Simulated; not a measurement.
# C8Na8, PBE: a self-consistent calculation at fixed positions

Program: an electronic-structure code (development build), plane waves with its own PAW datasets. The cell matches entry 1531706 of the Crystallography Open Database, at 0.981 times its volume per atom.

## Input

Lengths are in Å, energies in eV and positions fractional. Keys for the starting density, mixing and convergence are left out.

```yaml
crystal:
  lattice:
    - [0.0, 6.714109, 0.0]
    - [6.714109, 0.0, 0.0]
    - [3.357054, 3.357054, -6.310251]
  atoms:
    - { symbol: C, position: [0.43779, 0.18779, 0.75] }
    - { symbol: C, position: [0.18779, 0.31221, 0.25] }
    - { symbol: C, position: [0.31221, 0.06221, 0.75] }
    - { symbol: C, position: [0.06221, 0.43779, 0.25] }
    - { symbol: C, position: [0.56221, 0.81221, 0.25] }
    - { symbol: C, position: [0.81221, 0.68779, 0.75] }
    - { symbol: C, position: [0.68779, 0.93779, 0.25] }
    - { symbol: C, position: [0.93779, 0.56221, 0.75] }
    - { symbol: Na, position: [0.25, 0.43997, 0.5] }
    - { symbol: Na, position: [0.43997, 0.75, 1.0] }
    - { symbol: Na, position: [0.75, 0.06003, 0.5] }
    - { symbol: Na, position: [0.06003, 0.25, 0.0] }
    - { symbol: Na, position: [0.75, 0.56003, 0.5] }
    - { symbol: Na, position: [0.56003, 0.25, 0.0] }
    - { symbol: Na, position: [0.25, 0.93997, 0.5] }
    - { symbol: Na, position: [0.93997, 0.75, 0.0] }
kpoints:
  mp_grid: { grid: [3, 3, 3], shift: [0.0, 0.0, 0.0] }
magnetization:
  spin_polarized: false
scf:
  occupations: { method: fermi_dirac }
  lower_state_search: "off"
hamiltonian:
  pseudopotentials: { kind: paw }
  xc: pbe
basis:
  ecutwfc: 420
```

## Result

- Free energy: -13894.4971 eV per cell, -868.4061 eV per atom (its zero depends on the PAW datasets)
- Energy extrapolated to zero smearing: -13894.4971 eV per cell
- Valence electrons: 104
- k-points at the start of the run: 6
- Spin: not polarised

Electrons near each atom are the smooth valence density's integral over a sphere (radii in Å: C 1.06, Na 1.40). The spheres may overlap, only waves up to 11 Å⁻¹ are summed, and the values aren't ionic charges.

| Atom | Electrons |
|---|---|
| C 1 | 4.37 |
| C 2 | 4.37 |
| C 3 | 4.37 |
| C 4 | 4.37 |
| C 5 | 4.37 |
| C 6 | 4.37 |
| C 7 | 4.37 |
| C 8 | 4.37 |
| Na 9 | 8.30 |
| Na 10 | 8.30 |
| Na 11 | 8.30 |
| Na 12 | 8.30 |
| Na 13 | 8.30 |
| Na 14 | 8.30 |
| Na 15 | 8.30 |
| Na 16 | 8.30 |

Long-wave Fourier components of the smooth valence density, as its integral over the cell times exp(-iG·r), in electrons:

| h k l | d, Å | Re | Im |
|---|---|---|---|
| 1 -1 1 | 3.794 | 20.3 | 0.00 |
| 1 -1 -1 | 3.794 | -20.3 | 0.00 |
| 1 1 0 | 3.794 | -20.3 | 0.00 |
| 1 1 2 | 3.794 | 20.3 | 0.00 |
| 0 2 1 | 3.357 | -33.4 | 0.00 |
| 2 0 1 | 3.357 | 33.4 | 0.00 |
| 0 0 2 | 3.155 | 33.8 | 0.00 |
| 0 2 0 | 2.964 | -7.22 | 0.00 |
| 0 2 2 | 2.964 | -7.22 | 0.00 |
| 2 0 0 | 2.964 | -7.22 | 0.00 |
| 2 0 2 | 2.964 | -7.22 | 0.00 |
| 1 2 1 | 2.921 | -14.2 | 0.00 |
| 1 2 2 | 2.921 | 14.2 | 0.00 |
| 1 -2 0 | 2.921 | -14.2 | 0.00 |

This state isn't known to be the ground state.
